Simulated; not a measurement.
# B6S8Sn, PBE: a self-consistent calculation at fixed positions

Program: an electronic-structure code (development build), plane waves with its own PAW datasets. The cell is a known structure type with other elements put in, at an estimated volume. It was generated, and needn't be a real material.

## Input

Lengths are in Å, energies in eV and positions fractional. Keys for the starting density, mixing and convergence are left out.

```yaml
crystal:
  lattice:
    - [6.160161, 0.0, 0.0]
    - [0.043003, 6.16001, 0.0]
    - [0.043003, 0.04271, 6.159859]
  atoms:
    - { symbol: B, position: [0.2248, 0.5605, 0.4152] }
    - { symbol: B, position: [0.4152, 0.2248, 0.5605] }
    - { symbol: B, position: [0.5605, 0.4152, 0.2248] }
    - { symbol: B, position: [0.7752, 0.4395, 0.5848] }
    - { symbol: B, position: [0.5848, 0.7752, 0.4395] }
    - { symbol: B, position: [0.4395, 0.5848, 0.7752] }
    - { symbol: S, position: [0.7429, 0.1299, 0.3795] }
    - { symbol: S, position: [0.3795, 0.7429, 0.1299] }
    - { symbol: S, position: [0.1299, 0.3795, 0.7429] }
    - { symbol: S, position: [0.2571, 0.8701, 0.6205] }
    - { symbol: S, position: [0.6205, 0.2571, 0.8701] }
    - { symbol: S, position: [0.8701, 0.6205, 0.2571] }
    - { symbol: Sn, position: [0.0, 0.0, 0.0] }
    - { symbol: S, position: [0.2424, 0.2424, 0.2424] }
    - { symbol: S, position: [0.7576, 0.7576, 0.7576] }
kpoints:
  mp_grid: { grid: [3, 3, 3], shift: [0.5, 0.5, 0.5] }
magnetization:
  spin_polarized: false
scf:
  occupations: { method: fermi_dirac }
  lower_state_search: "off"
hamiltonian:
  pseudopotentials: { kind: paw }
  xc: pbe
basis:
  ecutwfc: 420
```

## Result

- Free energy: -14162.3637 eV per cell, -944.1576 eV per atom (its zero depends on the PAW datasets)
- Energy extrapolated to zero smearing: -14162.2872 eV per cell
- Valence electrons: 80
- k-points at the start of the run: 6
- Spin: not polarised

Electrons near each atom are the smooth valence density's integral over a sphere (radii in Å: B 1.15, S 1.32, Sn 1.40). The spheres may overlap, only waves up to 11 Å⁻¹ are summed, and the values aren't ionic charges.

| Atom | Electrons |
|---|---|
| B 1 | 2.30 |
| B 2 | 2.30 |
| B 3 | 2.30 |
| B 4 | 2.30 |
| B 5 | 2.30 |
| B 6 | 2.30 |
| S 7 | 5.21 |
| S 8 | 5.21 |
| S 9 | 5.21 |
| S 10 | 5.21 |
| S 11 | 5.21 |
| S 12 | 5.21 |
| Sn 13 | 12.13 |
| S 14 | 5.31 |
| S 15 | 5.31 |

Long-wave Fourier components of the smooth valence density, as its integral over the cell times exp(-iG·r), in electrons:

| h k l | d, Å | Re | Im |
|---|---|---|---|
| 0 0 1 | 6.160 | 3.71 | 0.00 |
| 0 1 0 | 6.160 | 3.71 | 0.00 |
| 1 0 0 | 6.160 | 3.71 | 0.00 |
| 0 1 1 | 4.371 | 7.87 | 0.00 |
| 1 0 1 | 4.371 | 7.87 | 0.00 |
| 1 1 0 | 4.371 | 7.87 | 0.00 |
| 0 1 -1 | 4.341 | 8.82 | 0.00 |
| 1 0 -1 | 4.341 | 8.82 | 0.00 |
| 1 -1 0 | 4.341 | 8.82 | 0.00 |
| 1 1 1 | 3.581 | 10.9 | 0.00 |
| 1 1 -1 | 3.548 | 10.8 | 0.00 |
| 1 -1 -1 | 3.548 | 10.8 | 0.00 |
| 1 -1 1 | 3.548 | 10.8 | 0.00 |
| 0 0 2 | 3.080 | -1.82 | 0.00 |

This state isn't known to be the ground state.
